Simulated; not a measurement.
# Cu2O6V2, PBE +U: a self-consistent calculation at fixed positions

Program: an electronic-structure code (development build), plane waves with its own PAW datasets. The cell is strained, with displaced atoms. It was generated, and needn't be a real material.

## Input

Lengths are in Å, energies in eV and positions fractional. Keys for the starting density, mixing and convergence are left out.

```yaml
crystal:
  lattice:
    - [2.448133, 4.249228, -0.026979]
    - [-2.468094, 4.260752, -0.019061]
    - [-0.000832, -2.86179, 4.686056]
  atoms:
    - { symbol: Cu, position: [0.131111, 0.149928, 0.413674] }
    - { symbol: Cu, position: [0.871754, 0.864428, 0.583767] }
    - { symbol: O, position: [0.434442, 0.724176, 0.237032] }
    - { symbol: O, position: [0.064247, 0.441185, 0.228452] }
    - { symbol: O, position: [0.711776, 0.07475, 0.236618] }
    - { symbol: O, position: [0.543479, 0.297413, 0.774496] }
    - { symbol: O, position: [0.921646, 0.550735, 0.769836] }
    - { symbol: O, position: [0.281121, 0.927692, 0.778049] }
    - { symbol: V, position: [0.354429, 0.362424, 0.064353] }
    - { symbol: V, position: [0.648664, 0.644198, 0.934759] }
kpoints:
  mp_grid: { grid: [5, 5, 4], shift: [0.0, 0.5, 0.5] }
magnetization:
  spin_polarized: true
  magnetic_field: -152.07
scf:
  occupations: { method: methfessel_paxton, width: 0.0311 }
hamiltonian:
  pseudopotentials: { kind: paw }
  xc: pbe
  hubbard:
    projectors: all-electron-ortho-atomic
    sites:
      - { species: Cu, l: d, u: 6.33, j: 0.83 }
      - { species: V, l: d, u: 3.83, j: 0.98 }
basis:
  ecutwfc: 420
```

## Result

- Free energy: -22473.6756 eV per cell, -2247.3676 eV per atom (its zero depends on the PAW datasets)
- Energy extrapolated to zero smearing: -22473.6756 eV per cell
- Valence electrons: 100
- k-points at the start of the run: 50
- Spin: collinear, with every site's spin moment under 0.01 μB

Electrons near each atom are the smooth valence density's integral over a sphere (radii in Å: Cu 1.40, O 0.95, V 1.40). The spheres may overlap, only waves up to 11 Å⁻¹ are summed, and the values aren't ionic charges.

| Atom | Electrons |
|---|---|
| Cu 1 | 18.95 |
| Cu 2 | 18.82 |
| O 3 | 5.74 |
| O 4 | 5.74 |
| O 5 | 5.74 |
| O 6 | 5.76 |
| O 7 | 5.77 |
| O 8 | 5.76 |
| V 9 | 13.87 |
| V 10 | 14.16 |

Long-wave Fourier components of the smooth valence density, as its integral over the cell times exp(-iG·r), in electrons:

| h k l | d, Å | Re | Im |
|---|---|---|---|
| 0 0 1 | 4.670 | -5.93 | -0.29 |
| 1 1 -1 | 4.083 | 5.84 | -1.28 |
| 0 1 0 | 4.078 | 5.13 | -0.81 |
| 1 0 0 | 4.056 | 7.94 | -0.41 |
| 0 1 -1 | 3.648 | -11.5 | 0.89 |
| 1 0 -1 | 3.646 | -13.4 | -0.04 |
| 1 1 0 | 3.619 | -10.7 | -0.27 |
| 1 1 -2 | 2.719 | -38.2 | 2.13 |
| 0 1 1 | 2.704 | -38.2 | 0.43 |
| 1 0 1 | 2.692 | -38.3 | -0.33 |
| 1 2 -1 | 2.462 | 29.4 | -3.80 |
| 1 -1 0 | 2.458 | 29.2 | 0.73 |
| 2 1 -1 | 2.452 | 28.8 | -3.67 |
| 1 0 -2 | 2.348 | -4.26 | 0.98 |

This state isn't known to be the ground state.
